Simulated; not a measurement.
# FePtSr3O5Cl2, r2SCAN: a self-consistent calculation at fixed positions

Program: an electronic-structure code (development build), plane waves with its own PAW datasets. The cell is a crystal's, with a point defect. It was generated, and needn't be a real material.

## Input

Lengths are in Å, energies in eV and positions fractional. Keys for the starting density, mixing and convergence are left out.

```yaml
crystal:
  lattice:
    - [-0.001861, 4.048563, 0.004552]
    - [4.058806, -0.001861, -0.001117]
    - [2.031831, 2.009661, -12.208744]
  atoms:
    - { symbol: Fe, position: [0.448884, 0.411198, 0.156647] }
    - { symbol: Pt, position: [0.560979, 0.573026, 0.857882] }
    - { symbol: Sr, position: [0.016567, 0.950006, 0.002621] }
    - { symbol: O, position: [0.51777, 0.556158, 0.009646] }
    - { symbol: Cl, position: [0.318281, 0.282521, 0.400785] }
    - { symbol: Cl, position: [0.671322, 0.767585, 0.573255] }
    - { symbol: O, position: [0.089601, 0.595847, 0.819087] }
    - { symbol: O, position: [0.594946, 0.079801, 0.822303] }
    - { symbol: O, position: [0.92971, 0.396575, 0.188632] }
    - { symbol: O, position: [0.356961, 0.912595, 0.177981] }
    - { symbol: Sr, position: [0.153231, 0.178074, 0.696576] }
    - { symbol: Sr, position: [0.793751, 0.861035, 0.304203] }
kpoints:
  mp_grid: { grid: [5, 5, 2], shift: [0.0, 0.5, 0.0] }
magnetization:
  spin_polarized: false
scf:
  occupations: { method: fermi_dirac }
  lower_state_search: "off"
hamiltonian:
  pseudopotentials: { kind: paw }
  xc: r2scan
basis:
  ecutwfc: 500
```

## Result

- Free energy: -32707.5388 eV per cell, -2725.6282 eV per atom (its zero depends on the PAW datasets)
- Energy extrapolated to zero smearing: -32707.4244 eV per cell
- Valence electrons: 108
- k-points at the start of the run: 26
- Spin: not polarised

Electrons near each atom are the smooth valence density's integral over a sphere (radii in Å: Fe 1.40, Pt 1.40, Sr 1.40, O 0.95, Cl 1.28). The spheres may overlap, only waves up to 11 Å⁻¹ are summed, and the values aren't ionic charges.

| Atom | Electrons |
|---|---|
| Fe 1 | 16.00 |
| Pt 2 | 17.39 |
| Sr 3 | 7.98 |
| O 4 | 5.81 |
| Cl 5 | 6.25 |
| Cl 6 | 6.22 |
| O 7 | 5.69 |
| O 8 | 5.69 |
| O 9 | 5.64 |
| O 10 | 5.63 |
| Sr 11 | 8.03 |
| Sr 12 | 8.10 |

Long-wave Fourier components of the smooth valence density, as its integral over the cell times exp(-iG·r), in electrons:

| h k l | d, Å | Re | Im |
|---|---|---|---|
| 0 0 1 | 12.210 | 26.9 | -1.09 |
| 0 0 2 | 6.105 | -17.0 | 2.30 |
| 0 0 3 | 4.070 | -22.4 | 3.04 |
| 0 1 1 | 4.004 | -20.0 | 3.24 |
| 0 1 0 | 4.003 | -15.0 | 2.05 |
| 1 0 0 | 3.995 | -21.1 | -0.13 |
| 1 0 1 | 3.993 | -14.2 | 0.77 |
| 0 1 2 | 3.633 | -7.11 | 5.36 |
| 0 1 -1 | 3.631 | -7.20 | 3.29 |
| 1 0 -1 | 3.628 | -7.90 | -2.10 |
| 1 0 2 | 3.622 | -8.66 | -0.01 |
| 0 1 3 | 3.123 | 8.56 | 1.43 |
| 0 1 -2 | 3.121 | 11.3 | 7.21 |
| 1 0 -2 | 3.120 | 8.94 | 2.88 |

This state isn't known to be the ground state.
